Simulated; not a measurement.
# Ge2Lu2Au2, PBE: a self-consistent calculation at fixed positions

Program: an electronic-structure code (development build), plane waves with its own PAW datasets. The cell is strained, with displaced atoms. It was generated, and needn't be a real material.

## Input

Lengths are in Å, energies in eV and positions fractional. Keys for the starting density, mixing and convergence are left out.

```yaml
crystal:
  lattice:
    - [4.331724, -0.046247, -0.001018]
    - [-2.205913, 3.723995, -0.040351]
    - [-0.001654, -0.076673, 7.133977]
  atoms:
    - { symbol: Ge, position: [0.352441, 0.660308, 0.281957] }
    - { symbol: Ge, position: [0.658248, 0.319948, 0.776238] }
    - { symbol: Lu, position: [0.000554, 0.996406, 0.990729] }
    - { symbol: Lu, position: [0.005153, 0.990761, 0.497309] }
    - { symbol: Au, position: [0.340779, 0.665812, 0.708954] }
    - { symbol: Au, position: [0.669341, 0.338824, 0.214285] }
kpoints:
  mp_grid: { grid: [5, 5, 3], shift: [0.5, 0.5, 0.5] }
magnetization:
  spin_polarized: false
scf:
  occupations: { method: fermi_dirac }
  lower_state_search: "off"
hamiltonian:
  pseudopotentials: { kind: paw }
  xc: pbe
basis:
  ecutwfc: 420
```

## Result

- Free energy: -64357.6138 eV per cell, -10726.2690 eV per atom (its zero depends on the PAW datasets)
- Energy extrapolated to zero smearing: -64357.5896 eV per cell
- Valence electrons: 116
- k-points at the start of the run: 38
- Spin: not polarised

Electrons near each atom are the smooth valence density's integral over a sphere (radii in Å: Ge 1.40, Lu 1.40, Au 1.40). The spheres may overlap, only waves up to 11 Å⁻¹ are summed, and the values aren't ionic charges.

| Atom | Electrons |
|---|---|
| Ge 1 | 13.26 |
| Ge 2 | 13.28 |
| Lu 3 | 22.89 |
| Lu 4 | 22.93 |
| Au 5 | 18.16 |
| Au 6 | 18.14 |

Long-wave Fourier components of the smooth valence density, as the integral over the cell of the density times exp(-iG·r), in electrons:

| h k l | d, Å | Re | Im |
|---|---|---|---|
| 0 0 1 | 7.133 | -1.06 | 0.89 |
| 1 -1 0 | 3.773 | 15.9 | -1.11 |
| 1 0 0 | 3.703 | 11.8 | 0.19 |
| 0 1 0 | 3.700 | 13.7 | 1.11 |
| 0 0 2 | 3.566 | -5.94 | -1.94 |
| 1 -1 1 | 3.350 | -3.91 | -8.21 |
| 1 -1 -1 | 3.321 | 3.80 | -7.01 |
| 0 1 -1 | 3.314 | 3.98 | -11.3 |
| 1 0 -1 | 3.302 | -3.98 | 8.13 |
| 1 0 1 | 3.271 | 5.23 | 9.36 |
| 0 1 1 | 3.255 | -2.87 | -6.86 |
| 1 -1 2 | 2.605 | 46.8 | 1.79 |
| 0 1 -2 | 2.596 | 48.1 | -1.99 |
| 1 0 -2 | 2.584 | 49.5 | -5.07 |

This state isn't known to be the ground state.
